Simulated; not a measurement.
# Be2Pr2Sb2, r2SCAN: a self-consistent calculation at fixed positions

Program: an electronic-structure code (development build), plane waves with its own PAW datasets. The cell is a known structure type with other elements put in, at an estimated volume. It was generated, and needn't be a real material.

## Input

Lengths are in Å, energies in eV and positions fractional. Keys for the starting density, mixing and convergence are left out.

```yaml
crystal:
  lattice:
    - [4.590608, 0.0, 0.0]
    - [-2.295304, 3.975584, 0.0]
    - [0.0, 0.0, 7.447306]
  atoms:
    - { symbol: Be, position: [0.3333, 0.6667, 0.0] }
    - { symbol: Be, position: [0.6666, 0.3333, 0.5] }
    - { symbol: Pr, position: [0.0, 0.0, 0.159] }
    - { symbol: Pr, position: [0.0, 0.0, 0.659] }
    - { symbol: Sb, position: [0.3333, 0.6667, 0.391] }
    - { symbol: Sb, position: [0.6666, 0.3333, 0.891] }
kpoints:
  mp_grid: { grid: [5, 5, 3], shift: [0.0, 0.0, 0.5] }
magnetization:
  spin_polarized: false
scf:
  occupations: { method: methfessel_paxton, width: 0.1164 }
hamiltonian:
  pseudopotentials: { kind: paw }
  xc: r2scan
basis:
  ecutwfc: 500
```

## Result

- Free energy: -27081.3765 eV per cell, -4513.5627 eV per atom (its zero depends on the PAW datasets)
- Energy extrapolated to zero smearing: -27081.3698 eV per cell
- Valence electrons: 60
- k-points at the start of the run: 24
- Spin: not polarised

Electrons near each atom are the smooth valence density's integral over a sphere (radii in Å: Be 1.31, Pr 1.40, Sb 1.40). The spheres may overlap, only waves up to 11 Å⁻¹ are summed, and the values aren't ionic charges.

| Atom | Electrons |
|---|---|
| Be 1 | 1.59 |
| Be 2 | 1.59 |
| Pr 3 | 10.50 |
| Pr 4 | 10.50 |
| Sb 5 | 13.21 |
| Sb 6 | 13.21 |

Long-wave Fourier components of the smooth valence density, as its integral over the cell times exp(-iG·r), in electrons:

| h k l | d, Å | Re | Im |
|---|---|---|---|
| 0 1 0 | 3.976 | 3.72 | 0.00 |
| 1 0 0 | 3.976 | 3.71 | 0.00 |
| 1 -1 0 | 3.976 | 3.71 | 0.00 |
| 0 0 2 | 3.724 | -0.05 | 7.11 |
| 0 1 1 | 3.507 | 11.0 | -12.1 |
| 0 1 -1 | 3.507 | -11.0 | -12.1 |
| 1 0 1 | 3.507 | -11.0 | 12.1 |
| 1 0 -1 | 3.507 | 11.0 | 12.1 |
| 1 -1 1 | 3.507 | 11.0 | -12.1 |
| 1 -1 -1 | 3.507 | -11.0 | -12.1 |
| 0 1 2 | 2.718 | -5.93 | -16.5 |
| 0 1 -2 | 2.718 | -5.93 | 16.5 |
| 1 0 2 | 2.718 | -5.93 | -16.5 |
| 1 0 -2 | 2.718 | -5.93 | 16.5 |

This state isn't known to be the ground state.
